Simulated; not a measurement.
# BWPd3, PBE: a self-consistent calculation at fixed positions

Program: an electronic-structure code (development build), plane waves with its own PAW datasets. The cell is a known structure type with other elements put in, then strained and with its atoms displaced. It was generated, and needn't be a real material.

## Input

Lengths are in Å, energies in eV and positions fractional. Keys for the starting density, mixing and convergence are left out.

```yaml
crystal:
  lattice:
    - [3.863428, 0.039266, -0.018385]
    - [0.039266, 3.828181, -0.00741]
    - [-0.018385, -0.00741, 3.920846]
  atoms:
    - { symbol: B, position: [0.526836, 0.515471, 0.497904] }
    - { symbol: W, position: [0.022794, 0.003722, 0.016406] }
    - { symbol: Pd, position: [0.990973, 0.498546, 0.513097] }
    - { symbol: Pd, position: [0.510394, 0.009836, 0.503705] }
    - { symbol: Pd, position: [0.501117, 0.498578, 0.998463] }
kpoints:
  mp_grid: { grid: [5, 5, 5], shift: [0.5, 0.5, 0.5] }
magnetization:
  spin_polarized: false
scf:
  occupations: { method: fermi_dirac }
  lower_state_search: "off"
hamiltonian:
  pseudopotentials: { kind: paw }
  xc: pbe
basis:
  ecutwfc: 420
```

## Result

- Free energy: -31453.9729 eV per cell, -6290.7946 eV per atom (its zero depends on the PAW datasets)
- Energy extrapolated to zero smearing: -31453.8626 eV per cell
- Valence electrons: 71
- k-points at the start of the run: 63
- Spin: not polarised

Electrons near each atom are the smooth valence density's integral over a sphere (radii in Å: B 1.15, W 1.40, Pd 1.40). The spheres may overlap, only waves up to 11 Å⁻¹ are summed, and the values aren't ionic charges.

| Atom | Electrons |
|---|---|
| B 1 | 4.46 |
| W 2 | 12.46 |
| Pd 3 | 18.23 |
| Pd 4 | 18.23 |
| Pd 5 | 18.16 |

Long-wave Fourier components of the smooth valence density, as its integral over the cell times exp(-iG·r), in electrons:

| h k l | d, Å | Re | Im |
|---|---|---|---|
| 0 0 1 | 3.921 | -6.27 | 0.59 |
| 1 0 0 | 3.863 | -6.32 | 0.77 |
| 0 1 0 | 3.828 | -6.26 | -1.12 |
| 1 0 -1 | 2.765 | -2.97 | -2.32 |
| 1 1 0 | 2.747 | -3.07 | -0.78 |
| 0 1 -1 | 2.744 | -3.12 | 1.79 |
| 1 0 1 | 2.739 | -3.31 | -2.53 |
| 0 1 1 | 2.734 | -3.10 | -1.01 |
| 1 -1 0 | 2.692 | -3.11 | -1.51 |
| 1 1 -1 | 2.260 | 30.1 | 0.27 |
| 1 1 1 | 2.240 | 29.7 | -2.38 |
| 1 -1 -1 | 2.223 | 29.5 | 1.08 |
| 1 -1 1 | 2.215 | 29.3 | -1.54 |
| 0 0 2 | 1.960 | 25.5 | -2.10 |

This state isn't known to be the ground state.
